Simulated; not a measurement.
# Ho2Se2, PBE: a self-consistent calculation at fixed positions

Program: an electronic-structure code (development build), plane waves with its own PAW datasets. The cell matches entry 9008648 of the Crystallography Open Database, at 1.017 times its volume per atom.

## Input

Lengths are in Å, energies in eV and positions fractional. Keys for the starting density, mixing and convergence are left out.

```yaml
crystal:
  lattice:
    - [0.0, 5.71181661, 5.71181661]
    - [2.85590831, 0.0, 2.85590831]
    - [2.85590831, 2.85590831, 0.0]
  atoms:
    - { symbol: Ho, position: [0.0, 0.0, 0.0], spin: 6.0 }
    - { symbol: Ho, position: [0.5, 0.0, 0.0], spin: -6.0 }
    - { symbol: Se, position: [0.25, 0.5, 0.5] }
    - { symbol: Se, position: [0.75, 0.5, 0.5] }
kpoints:
  mp_grid: { grid: [3, 6, 6], shift: [0.0, 0.0, 0.0] }
magnetization:
  spin_polarized: true
scf:
  occupations: { method: fermi_dirac }
  lower_state_search: "off"
hamiltonian:
  pseudopotentials: { kind: paw }
  xc: pbe
basis:
  ecutwfc: 420
```

## Result

- Free energy: -33584.5382 eV per cell, -8396.1346 eV per atom (its zero depends on the PAW datasets)
- Valence electrons: 74
- Spin: collinear
- Total spin moment of the cell: about 0.0 μB

Electrons near each atom are the smooth valence density's integral over a sphere (radii in Å: Ho 1.40, Se 1.40). The spheres may overlap, only waves up to 11 Å⁻¹ are summed, and the values aren't ionic charges. The spin moments are the program's own, from other spheres that don't overlap.

| Atom | Electrons | Spin moment, μB |
|---|---|---|
| Ho 1 | 18.92 | 3.38 |
| Ho 2 | 18.92 | -3.38 |
| Se 3 | 15.23 | 0.00 |
| Se 4 | 15.23 | 0.00 |

Long-wave Fourier components of the smooth valence density, as its integral over the cell times exp(-iG·r), in electrons:

| h k l | d, Å | Re | Im |
|---|---|---|---|
| 2 1 1 | 3.298 | 5.65 | 0.00 |
| 0 0 1 | 3.298 | 5.65 | 0.00 |
| 0 1 0 | 3.298 | 5.65 | 0.00 |
| 2 0 0 | 3.298 | 5.66 | 0.00 |
| 0 1 1 | 2.856 | 47.4 | 0.00 |
| 2 0 1 | 2.856 | 47.4 | 0.00 |
| 2 1 0 | 2.856 | 47.4 | 0.00 |
| 0 1 -1 | 2.019 | 34.7 | 0.00 |
| 2 1 2 | 2.019 | 34.7 | 0.00 |
| 2 2 1 | 2.019 | 34.7 | 0.00 |
| 2 0 -1 | 2.019 | 34.7 | 0.00 |
| 2 -1 0 | 2.019 | 34.7 | 0.00 |
| 4 1 1 | 2.019 | 34.7 | 0.00 |
| 2 2 2 | 1.722 | 2.24 | 0.00 |

This state isn't known to be the ground state. An open f shell has many self-consistent states, and a run often ends in a higher one.
